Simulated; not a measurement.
# DyPd3, PBE: a self-consistent calculation at fixed positions

Program: an electronic-structure code (development build), plane waves with its own PAW datasets. The cell is a known structure type with other elements put in, at an estimated volume. It was generated, and needn't be a real material.

## Input

Lengths are in Å, energies in eV and positions fractional. Keys for the starting density, mixing and convergence are left out.

```yaml
crystal:
  lattice:
    - [4.055817, 0.0, 0.0]
    - [0.0, 4.055817, 0.0]
    - [0.0, 0.0, 4.055817]
  atoms:
    - { symbol: Dy, position: [0.0, 0.0, 0.0] }
    - { symbol: Pd, position: [0.0, 0.5, 0.5] }
    - { symbol: Pd, position: [0.5, 0.0, 0.5] }
    - { symbol: Pd, position: [0.5, 0.5, 0.0] }
kpoints:
  mp_grid: { grid: [5, 5, 5], shift: [0.5, 0.5, 0.5] }
magnetization:
  spin_polarized: false
scf:
  occupations: { method: fermi_dirac }
  lower_state_search: "off"
hamiltonian:
  pseudopotentials: { kind: paw }
  xc: pbe
basis:
  ecutwfc: 420
```

## Result

- Free energy: -31523.1017 eV per cell, -7880.7754 eV per atom (its zero depends on the PAW datasets)
- Energy extrapolated to zero smearing: -31522.6819 eV per cell
- Valence electrons: 74
- k-points at the start of the run: 10
- Spin: not polarised

Electrons near each atom are the smooth valence density's integral over a sphere (radii in Å: Dy 1.40, Pd 1.40). The spheres may overlap, only waves up to 11 Å⁻¹ are summed, and the values aren't ionic charges.

| Atom | Electrons |
|---|---|
| Dy 1 | 18.14 |
| Pd 2 | 17.38 |
| Pd 3 | 17.38 |
| Pd 4 | 17.38 |

Long-wave Fourier components of the smooth valence density, as its integral over the cell times exp(-iG·r), in electrons:

| h k l | d, Å | Re | Im |
|---|---|---|---|
| 0 0 1 | 4.056 | 1.05 | 0.00 |
| 0 1 0 | 4.056 | 1.05 | 0.00 |
| 1 0 0 | 4.056 | 1.05 | 0.00 |
| 0 1 1 | 2.868 | 1.00 | 0.00 |
| 0 1 -1 | 2.868 | 1.00 | 0.00 |
| 1 0 1 | 2.868 | 1.00 | 0.00 |
| 1 0 -1 | 2.868 | 1.00 | 0.00 |
| 1 1 0 | 2.868 | 1.00 | 0.00 |
| 1 -1 0 | 2.868 | 1.00 | 0.00 |
| 1 1 1 | 2.342 | 37.7 | 0.00 |
| 1 1 -1 | 2.342 | 37.7 | 0.00 |
| 1 -1 1 | 2.342 | 37.7 | 0.00 |
| 1 -1 -1 | 2.342 | 37.7 | 0.00 |
| 0 0 2 | 2.028 | 31.4 | 0.00 |

This state isn't known to be the ground state.
